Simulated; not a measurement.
# KCu3Pb, PBE: a self-consistent calculation at fixed positions

Program: an electronic-structure code (development build), plane waves with its own PAW datasets. The cell is a known structure type with other elements put in, then strained and with its atoms displaced. It was generated, and needn't be a real material.

## Input

Lengths are in Å, energies in eV and positions fractional. Keys for the starting density, mixing and convergence are left out.

```yaml
crystal:
  lattice:
    - [4.912782, 0.008601, 0.017548]
    - [0.008601, 4.96525, 0.006725]
    - [0.017548, 0.006725, 4.914185]
  atoms:
    - { symbol: K, position: [0.456703, 0.511478, 0.457801] }
    - { symbol: Cu, position: [0.526958, 0.982987, 0.021737] }
    - { symbol: Cu, position: [0.949865, 0.508764, 0.955266] }
    - { symbol: Cu, position: [0.044294, 0.013354, 0.474859] }
    - { symbol: Pb, position: [0.001451, 0.026386, 0.020059] }
kpoints:
  mp_grid: { grid: [4, 4, 4], shift: [0.0, 0.0, 0.0] }
magnetization:
  spin_polarized: false
scf:
  occupations: { method: fermi_dirac }
  lower_state_search: "off"
hamiltonian:
  pseudopotentials: { kind: paw }
  xc: pbe
basis:
  ecutwfc: 420
```

## Result

- Free energy: -33316.5328 eV per cell, -6663.3066 eV per atom (its zero depends on the PAW datasets)
- Energy extrapolated to zero smearing: -33316.5165 eV per cell
- Valence electrons: 80
- k-points at the start of the run: 36
- Spin: not polarised

Electrons near each atom are the smooth valence density's integral over a sphere (radii in Å: K 1.40, Cu 1.40, Pb 1.40). The spheres may overlap, only waves up to 11 Å⁻¹ are summed, and the values aren't ionic charges.

| Atom | Electrons |
|---|---|
| K 1 | 7.84 |
| Cu 2 | 18.48 |
| Cu 3 | 18.39 |
| Cu 4 | 18.54 |
| Pb 5 | 12.56 |

Long-wave Fourier components of the smooth valence density, as its integral over the cell times exp(-iG·r), in electrons:

| h k l | d, Å | Re | Im |
|---|---|---|---|
| 0 1 0 | 4.965 | 20.8 | 0.03 |
| 0 0 1 | 4.914 | 20.5 | -3.47 |
| 1 0 0 | 4.913 | 20.0 | 1.51 |
| 1 1 0 | 3.498 | -1.83 | -8.91 |
| 0 1 1 | 3.497 | -1.18 | -6.52 |
| 0 1 -1 | 3.488 | -0.62 | 10.3 |
| 1 0 1 | 3.487 | -3.86 | 17.0 |
| 1 -1 0 | 3.486 | -0.25 | -1.09 |
| 1 0 -1 | 3.462 | 0.20 | 8.63 |
| 1 1 1 | 2.859 | -37.7 | -5.90 |
| 1 -1 1 | 2.848 | -35.4 | -4.92 |
| 1 1 -1 | 2.841 | -38.4 | 6.29 |
| 1 -1 -1 | 2.839 | -39.5 | 7.24 |
| 0 2 0 | 2.483 | 48.7 | -3.34 |

This state isn't known to be the ground state.
